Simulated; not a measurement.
# Na2Br2, r2SCAN with spin-orbit coupling: a self-consistent calculation at fixed positions

Program: an electronic-structure code (development build), plane waves with its own PAW datasets. The cell is a crystal's, with a point defect. It was generated, and needn't be a real material.

## Input

Lengths are in Å, energies in eV and positions fractional. Keys for the starting density, mixing and convergence are left out.

```yaml
crystal:
  lattice:
    - [-2.995852, -0.1076, 3.00889]
    - [2.917462, 0.004332, 2.9305]
    - [0.111932, 5.886811, -0.103268]
  atoms:
    - { symbol: Na, position: [0.981048, 0.028212, 0.003175] }
    - { symbol: Br, position: [0.477604, 0.490811, 0.483424] }
    - { symbol: Na, position: [0.996424, 0.029875, 0.5176] }
    - { symbol: Br, position: [0.516207, 0.46995, 0.975114] }
kpoints:
  mp_grid: { grid: [4, 4, 3], shift: [0.0, 0.5, 0.5] }
magnetization:
  noncollinear: true
  spin_orbit: true
scf:
  occupations: { method: fermi_dirac }
hamiltonian:
  pseudopotentials: { kind: paw_fr }
  xc: r2scan
basis:
  ecutwfc: 500
```

## Result

- Free energy: -8560.0485 eV per cell, -2140.0121 eV per atom (its zero depends on the PAW datasets)
- Energy extrapolated to zero smearing: -8560.0479 eV per cell
- Valence electrons: 32
- k-points at the start of the run: 24
- Spin: spinor wavefunctions, with every site's spin moment under 0.01 μB

Electrons near each atom are the smooth valence density's integral over a sphere (radii in Å: Na 1.40, Br 1.40). The spheres may overlap, only waves up to 11 Å⁻¹ are summed, and the values aren't ionic charges.

| Atom | Electrons |
|---|---|
| Na 1 | 8.22 |
| Br 2 | 6.19 |
| Na 3 | 8.20 |
| Br 4 | 6.20 |

Long-wave Fourier components of the smooth valence density, as its integral over the cell times exp(-iG·r), in electrons:

| h k l | d, Å | Re | Im |
|---|---|---|---|
| 0 0 1 | 5.881 | 0.01 | 1.00 |
| 1 0 0 | 4.242 | 5.41 | 0.87 |
| 0 1 0 | 4.135 | 5.37 | -3.84 |
| 1 0 -1 | 3.527 | 0.12 | 1.19 |
| 0 1 1 | 3.386 | 0.34 | 0.04 |
| 0 1 -1 | 3.379 | -0.07 | -0.86 |
| 1 0 1 | 3.360 | -0.12 | 2.01 |
| 1 1 0 | 2.968 | 18.6 | -0.67 |
| 1 -1 0 | 2.954 | 18.2 | 2.72 |
| 0 0 2 | 2.941 | 18.6 | -0.26 |
| 1 1 -1 | 2.687 | 0.02 | -0.27 |
| 1 -1 -1 | 2.680 | -0.22 | -0.97 |
| 1 1 1 | 2.614 | 0.26 | 1.09 |
| 1 -1 1 | 2.601 | -0.20 | 0.40 |

This state isn't known to be the ground state.
